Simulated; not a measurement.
# Yb2Cl2O4H4, PBE: a self-consistent calculation at fixed positions

Program: an electronic-structure code (development build), plane waves with its own PAW datasets. The cell matches entry 4315698 of the Crystallography Open Database, at 1.031 times its volume per atom.

## Input

Lengths are in Å, energies in eV and positions fractional. Keys for the starting density, mixing and convergence are left out.

```yaml
crystal:
  lattice:
    - [6.236304, 0.0, 0.0]
    - [0.0, 3.561957, 0.0]
    - [-1.754035, 0.0, 6.371031]
  atoms:
    - { symbol: Yb, position: [0.28036, 0.25, 0.10779] }
    - { symbol: Yb, position: [0.71964, 0.75, 0.89221] }
    - { symbol: Cl, position: [0.2279, 0.75, 0.4242] }
    - { symbol: Cl, position: [0.7721, 0.25, 0.5758] }
    - { symbol: O, position: [0.1049, 0.75, 0.9072] }
    - { symbol: O, position: [0.8951, 0.25, 0.0928] }
    - { symbol: H, position: [0.13, 0.75, 0.7655] }
    - { symbol: H, position: [0.87, 0.25, 0.2345] }
    - { symbol: O, position: [0.5411, 0.75, 0.1587] }
    - { symbol: O, position: [0.4589, 0.25, 0.8413] }
    - { symbol: H, position: [0.6459, 0.75, 0.3005] }
    - { symbol: H, position: [0.3541, 0.25, 0.6995] }
kpoints:
  mp_grid: { grid: [3, 5, 3], shift: [0.5, 0.0, 0.5] }
magnetization:
  spin_polarized: false
scf:
  occupations: { method: fermi_dirac }
  lower_state_search: "off"
hamiltonian:
  pseudopotentials: { kind: paw }
  xc: pbe
basis:
  ecutwfc: 420
```

## Result

- Free energy: -32093.8661 eV per cell, -2674.4888 eV per atom (its zero depends on the PAW datasets)
- Energy extrapolated to zero smearing: -32093.5690 eV per cell
- Valence electrons: 90
- k-points at the start of the run: 15
- Spin: not polarised

Electrons near each atom are the smooth valence density's integral over a sphere (radii in Å: Yb 1.40, Cl 1.28, O 0.95, H 0.66). The spheres may overlap, only waves up to 11 Å⁻¹ are summed, and the values aren't ionic charges.

| Atom | Electrons |
|---|---|
| Yb 1 | 21.98 |
| Yb 2 | 21.98 |
| Cl 3 | 6.23 |
| Cl 4 | 6.23 |
| O 5 | 5.86 |
| O 6 | 5.86 |
| H 7 | 0.99 |
| H 8 | 0.99 |
| O 9 | 5.85 |
| O 10 | 5.85 |
| H 11 | 1.00 |
| H 12 | 1.00 |

Long-wave Fourier components of the smooth valence density, as its integral over the cell times exp(-iG·r), in electrons:

| h k l | d, Å | Re | Im |
|---|---|---|---|
| 0 0 1 | 6.371 | 38.1 | 0.00 |
| 1 0 0 | 6.013 | -8.26 | 0.00 |
| 1 0 -1 | 5.101 | 16.3 | 0.00 |
| 1 0 1 | 3.888 | -24.6 | 0.00 |
| 1 0 -2 | 3.186 | 24.7 | 0.00 |
| 0 0 2 | 3.186 | 9.67 | 0.00 |
| 0 1 1 | 3.109 | -14.8 | 0.00 |
| 0 1 -1 | 3.109 | 14.8 | 0.00 |
| 1 1 0 | 3.065 | -22.0 | 0.00 |
| 1 -1 0 | 3.065 | 22.0 | 0.00 |
| 2 0 -1 | 3.049 | -19.3 | 0.00 |
| 2 0 0 | 3.006 | -27.3 | 0.00 |
| 1 1 -1 | 2.920 | -18.8 | 0.00 |
| 1 -1 -1 | 2.920 | 18.8 | 0.00 |

This state isn't known to be the ground state.
